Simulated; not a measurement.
# Cu2Yb2Ge2, PBE: a self-consistent calculation at fixed positions

Program: an electronic-structure code (development build), plane waves with its own PAW datasets. The cell matches entry 1535248 of the Crystallography Open Database, at 0.990 times its volume per atom.

## Input

Lengths are in Å, energies in eV and positions fractional. Keys for the starting density, mixing and convergence are left out.

```yaml
crystal:
  lattice:
    - [2.099888, 3.637109, 0.0]
    - [-2.099888, 3.637109, 0.0]
    - [0.0, 0.0, 7.015907]
  atoms:
    - { symbol: Cu, position: [0.3333, 0.3334, 0.7119] }
    - { symbol: Cu, position: [0.6666, 0.6667, 0.2119] }
    - { symbol: Yb, position: [0.0, 0.0, 0.0] }
    - { symbol: Yb, position: [0.0, 0.0, 0.5] }
    - { symbol: Ge, position: [0.3333, 0.3334, 0.2752] }
    - { symbol: Ge, position: [0.6666, 0.6667, 0.7752] }
kpoints:
  mp_grid: { grid: [5, 5, 3], shift: [0.0, 0.0, 0.0] }
magnetization:
  spin_polarized: false
scf:
  occupations: { method: fermi_dirac }
  lower_state_search: "off"
hamiltonian:
  pseudopotentials: { kind: paw }
  xc: pbe
basis:
  ecutwfc: 420
```

## Result

- Free energy: -49433.3730 eV per cell, -8238.8955 eV per atom (its zero depends on the PAW datasets)
- Energy extrapolated to zero smearing: -49433.2177 eV per cell
- Valence electrons: 114
- k-points at the start of the run: 24
- Spin: not polarised

Electrons near each atom are the smooth valence density's integral over a sphere (radii in Å: Cu 1.40, Yb 1.40, Ge 1.40). The spheres may overlap, only waves up to 11 Å⁻¹ are summed, and the values aren't ionic charges.

| Atom | Electrons |
|---|---|
| Cu 1 | 18.77 |
| Cu 2 | 18.77 |
| Yb 3 | 22.13 |
| Yb 4 | 22.13 |
| Ge 5 | 13.21 |
| Ge 6 | 13.21 |

Long-wave Fourier components of the smooth valence density, as its integral over the cell times exp(-iG·r), in electrons:

| h k l | d, Å | Re | Im |
|---|---|---|---|
| 0 1 0 | 3.637 | 9.85 | 0.01 |
| 1 0 0 | 3.637 | 9.85 | -0.01 |
| 1 1 0 | 3.637 | 9.87 | 0.00 |
| 0 0 2 | 3.508 | -11.8 | -7.72 |
| 0 1 1 | 3.229 | 8.01 | 8.98 |
| 0 1 -1 | 3.229 | -8.00 | 8.98 |
| 1 0 1 | 3.229 | 8.00 | 8.98 |
| 1 0 -1 | 3.229 | -8.01 | 8.98 |
| 1 1 1 | 3.229 | -8.01 | -8.98 |
| 1 1 -1 | 3.229 | 8.01 | -8.98 |
| 0 1 2 | 2.525 | 49.3 | 3.40 |
| 0 1 -2 | 2.525 | 49.3 | -3.41 |
| 1 0 2 | 2.525 | 49.3 | 3.41 |
| 1 0 -2 | 2.525 | 49.3 | -3.40 |

This state isn't known to be the ground state.
